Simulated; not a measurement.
# Se4Mo2, PBE with spin-orbit coupling: a self-consistent calculation at fixed positions

Program: an electronic-structure code (development build), plane waves with its own PAW datasets. The cell is strained, with displaced atoms. It was generated, and needn't be a real material.

## Input

Lengths are in Å, energies in eV and positions fractional. Keys for the starting density, mixing and convergence are left out.

```yaml
crystal:
  lattice:
    - [1.621174, 2.782791, -0.004661]
    - [-1.596444, 2.768514, -0.002761]
    - [-0.007454, -0.01681, 12.568709]
  atoms:
    - { symbol: Se, position: [0.367549, 0.298893, 0.617777] }
    - { symbol: Se, position: [0.662518, 0.653011, 0.126308] }
    - { symbol: Se, position: [0.332695, 0.315413, 0.877201] }
    - { symbol: Se, position: [0.677903, 0.640364, 0.379066] }
    - { symbol: Mo, position: [0.391442, 0.309828, 0.255714], spin: 2, spin_axis: [-0.00059, -0.00134, 1.0] }
    - { symbol: Mo, position: [0.681322, 0.679688, 0.753469], spin: 2, spin_axis: [-0.00059, -0.00134, 1.0] }
kpoints:
  mp_grid: { grid: [6, 6, 2], shift: [0.5, 0.5, 0.0] }
magnetization:
  noncollinear: true
  spin_orbit: true
scf:
  occupations: { method: fermi_dirac, width: 0.0425 }
hamiltonian:
  pseudopotentials: { kind: paw_fr }
  xc: pbe
basis:
  ecutwfc: 420
```

## Result

- Free energy: -31794.1046 eV per cell, -5299.0174 eV per atom (its zero depends on the PAW datasets)
- Energy extrapolated to zero smearing: -31794.1046 eV per cell
- Valence electrons: 92
- k-points at the start of the run: 72
- Spin: spinor wavefunctions, with every site's spin moment under 0.01 μB

Electrons near each atom are the smooth valence density's integral over a sphere (radii in Å: Se 1.40, Mo 1.40). The spheres may overlap, only waves up to 11 Å⁻¹ are summed, and the values aren't ionic charges.

| Atom | Electrons |
|---|---|
| Se 1 | 15.19 |
| Se 2 | 15.31 |
| Se 3 | 15.39 |
| Se 4 | 15.41 |
| Mo 5 | 13.14 |
| Mo 6 | 13.02 |

Long-wave Fourier components of the smooth valence density, as its integral over the cell times exp(-iG·r), in electrons:

| h k l | d, Å | Re | Im |
|---|---|---|---|
| 0 0 1 | 12.569 | -0.89 | -0.46 |
| 0 0 2 | 6.284 | -21.8 | 1.43 |
| 0 0 3 | 4.190 | -1.45 | 1.05 |
| 0 0 4 | 3.142 | -28.4 | -1.75 |
| 1 0 0 | 2.795 | -30.7 | 3.50 |
| 1 1 0 | 2.776 | -26.5 | -0.31 |
| 0 1 0 | 2.773 | -25.4 | -3.06 |
| 1 0 -1 | 2.729 | -12.0 | -2.26 |
| 1 0 1 | 2.727 | 14.2 | 0.17 |
| 1 1 -1 | 2.712 | 12.3 | 3.39 |
| 1 1 1 | 2.709 | -13.2 | -5.03 |
| 0 1 -1 | 2.708 | -11.7 | -2.31 |
| 0 1 1 | 2.708 | 11.7 | 4.28 |
| 1 0 -2 | 2.556 | 5.88 | -4.37 |

This state isn't known to be the ground state.
